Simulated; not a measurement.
# Ba2Ge2Ag4Se8, r2SCAN: a self-consistent calculation at fixed positions

Program: an electronic-structure code (development build), plane waves with its own PAW datasets. The cell is a slab in vacuum. It was generated, and needn't be a real material.

## Input

Lengths are in Å, energies in eV and positions fractional. Keys for the starting density, mixing and convergence are left out.

```yaml
crystal:
  lattice:
    - [6.343804, 0.0, 0.0]
    - [-1.108856, -6.363187, 0.0]
    - [0.0, 0.0, 26.99001786]
  atoms:
    - { symbol: Ba, position: [0.379772, 0.60378, 0.46014479] }
    - { symbol: Ba, position: [0.875017, 0.156449, 0.64872679] }
    - { symbol: Ge, position: [0.843919, 0.108872, 0.45683036] }
    - { symbol: Ge, position: [0.401542, 0.612258, 0.6451226] }
    - { symbol: Ag, position: [0.850932, 0.561662, 0.36609786] }
    - { symbol: Ag, position: [0.304173, 0.032809, 0.55581736] }
    - { symbol: Ag, position: [0.439597, 0.143967, 0.36008122] }
    - { symbol: Ag, position: [0.927314, 0.641348, 0.55828405] }
    - { symbol: Se, position: [0.205945, 0.429404, 0.34843429] }
    - { symbol: Se, position: [0.715194, 0.926276, 0.53009025] }
    - { symbol: Se, position: [0.25798, 0.077417, 0.47845177] }
    - { symbol: Se, position: [0.717122, 0.610125, 0.64868073] }
    - { symbol: Se, position: [0.817874, 0.464573, 0.45572704] }
    - { symbol: Se, position: [0.316787, 0.994159, 0.65156571] }
    - { symbol: Se, position: [0.692306, 0.963967, 0.38819626] }
    - { symbol: Se, position: [0.181169, 0.458213, 0.57450623] }
kpoints:
  mp_grid: { grid: [3, 3, 1], shift: [0.5, 0.0, 0.0] }
magnetization:
  spin_polarized: false
scf:
  occupations: { method: fermi_dirac }
hamiltonian:
  pseudopotentials: { kind: paw }
  xc: r2scan
basis:
  ecutwfc: 500
efield:
  axis: 3
  dipole_correction: true
```

## Result

- Free energy: -94781.5505 eV per cell, -5923.8469 eV per atom (its zero depends on the PAW datasets)
- Energy extrapolated to zero smearing: -94781.4317 eV per cell
- Valence electrons: 252
- k-points at the start of the run: 5
- Spin: not polarised

Electrons near each atom are the smooth valence density's integral over a sphere (radii in Å: Ba 1.40, Ge 1.40, Ag 1.40, Se 1.40). The spheres may overlap, only waves up to 11 Å⁻¹ are summed, and the values aren't ionic charges.

| Atom | Electrons |
|---|---|
| Ba 1 | 7.34 |
| Ba 2 | 7.31 |
| Ge 3 | 13.11 |
| Ge 4 | 13.26 |
| Ag 5 | 17.96 |
| Ag 6 | 18.34 |
| Ag 7 | 18.12 |
| Ag 8 | 18.27 |
| Se 9 | 14.94 |
| Se 10 | 15.12 |
| Se 11 | 15.33 |
| Se 12 | 15.43 |
| Se 13 | 15.16 |
| Se 14 | 15.04 |
| Se 15 | 15.33 |
| Se 16 | 15.33 |

Long-wave Fourier components of the smooth valence density, as its integral over the cell times exp(-iG·r), in electrons:

| h k l | d, Å | Re | Im |
|---|---|---|---|
| 0 0 1 | 26.990 | -198 | 3.47 |
| 0 0 2 | 13.495 | 76.1 | -3.81 |
| 0 0 3 | 8.997 | 30.1 | 3.13 |
| 0 0 4 | 6.747 | -59.5 | -6.61 |
| 0 1 0 | 6.363 | 0.99 | 0.94 |
| 1 0 0 | 6.250 | -1.49 | 1.89 |
| 0 1 1 | 6.193 | -30.3 | 2.10 |
| 0 1 -1 | 6.193 | 17.5 | -3.61 |
| 1 0 1 | 6.088 | 8.59 | -6.99 |
| 1 0 -1 | 6.088 | -17.5 | -1.09 |
| 0 1 2 | 5.755 | 50.0 | -0.48 |
| 0 1 -2 | 5.755 | -13.9 | 0.21 |
| 1 0 2 | 5.671 | -8.31 | 7.95 |
| 1 0 -2 | 5.671 | 41.9 | 7.00 |

This state isn't known to be the ground state.
